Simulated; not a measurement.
# Li4O8Ca2, PBE: a self-consistent calculation at fixed positions

Program: an electronic-structure code (development build), plane waves with its own PAW datasets. The cell is a known structure type with other elements put in, at an estimated volume. It was generated, and needn't be a real material.

## Input

Lengths are in Å, energies in eV and positions fractional. Keys for the starting density, mixing and convergence are left out.

```yaml
crystal:
  lattice:
    - [5.170131, 3.151601, 0.0]
    - [5.170131, -3.151601, 0.0]
    - [0.052003, 0.0, -5.292464]
  atoms:
    - { symbol: Li, position: [0.188, 0.464, 0.805] }
    - { symbol: Li, position: [0.536, 0.812, 0.695] }
    - { symbol: Li, position: [0.812, 0.536, 0.195] }
    - { symbol: Li, position: [0.464, 0.188, 0.305] }
    - { symbol: O, position: [0.484, 0.236, 0.621] }
    - { symbol: O, position: [0.764, 0.516, 0.879] }
    - { symbol: O, position: [0.516, 0.764, 0.379] }
    - { symbol: O, position: [0.236, 0.484, 0.121] }
    - { symbol: O, position: [0.031, 0.191, 0.437] }
    - { symbol: O, position: [0.809, 0.969, 0.063] }
    - { symbol: O, position: [0.969, 0.809, 0.563] }
    - { symbol: O, position: [0.191, 0.031, 0.937] }
    - { symbol: Ca, position: [0.8298, 0.1702, 0.75] }
    - { symbol: Ca, position: [0.1702, 0.8298, 0.25] }
kpoints:
  mp_grid: { grid: [4, 4, 4], shift: [0.5, 0.5, 0.5] }
magnetization:
  spin_polarized: false
scf:
  occupations: { method: fermi_dirac }
  lower_state_search: "off"
hamiltonian:
  pseudopotentials: { kind: paw }
  xc: pbe
basis:
  ecutwfc: 420
```

## Result

- Free energy: -8982.0565 eV per cell, -641.5755 eV per atom (its zero depends on the PAW datasets)
- Energy extrapolated to zero smearing: -8981.6580 eV per cell
- Valence electrons: 80
- k-points at the start of the run: 20
- Spin: not polarised

Electrons near each atom are the smooth valence density's integral over a sphere (radii in Å: Li 1.40, O 0.95, Ca 1.40). The spheres may overlap, only waves up to 11 Å⁻¹ are summed, and the values aren't ionic charges.

| Atom | Electrons |
|---|---|
| Li 1 | 3.65 |
| Li 2 | 3.65 |
| Li 3 | 3.65 |
| Li 4 | 3.65 |
| O 5 | 5.49 |
| O 6 | 5.49 |
| O 7 | 5.49 |
| O 8 | 5.49 |
| O 9 | 5.39 |
| O 10 | 5.39 |
| O 11 | 5.39 |
| O 12 | 5.39 |
| Ca 13 | 9.33 |
| Ca 14 | 9.33 |

Long-wave Fourier components of the smooth valence density, as its integral over the cell times exp(-iG·r), in electrons:

| h k l | d, Å | Re | Im |
|---|---|---|---|
| 0 1 0 | 5.382 | 9.59 | 0.00 |
| 1 0 0 | 5.382 | 9.59 | 0.00 |
| 1 1 0 | 5.170 | 9.95 | 0.00 |
| 0 1 1 | 3.783 | 8.33 | 0.00 |
| 1 0 1 | 3.783 | -8.33 | 0.00 |
| 0 1 -1 | 3.764 | -16.6 | 0.00 |
| 1 0 -1 | 3.764 | 16.6 | 0.00 |
| 1 -1 0 | 3.152 | 2.43 | 0.00 |
| 1 2 0 | 3.024 | 13.9 | 0.00 |
| 2 1 0 | 3.024 | 13.9 | 0.00 |
| 1 -1 1 | 2.708 | 1.36 | 0.00 |
| 1 -1 -1 | 2.708 | -1.36 | 0.00 |
| 0 2 0 | 2.691 | -3.46 | 0.00 |
| 2 0 0 | 2.691 | -3.46 | 0.00 |

This state isn't known to be the ground state.
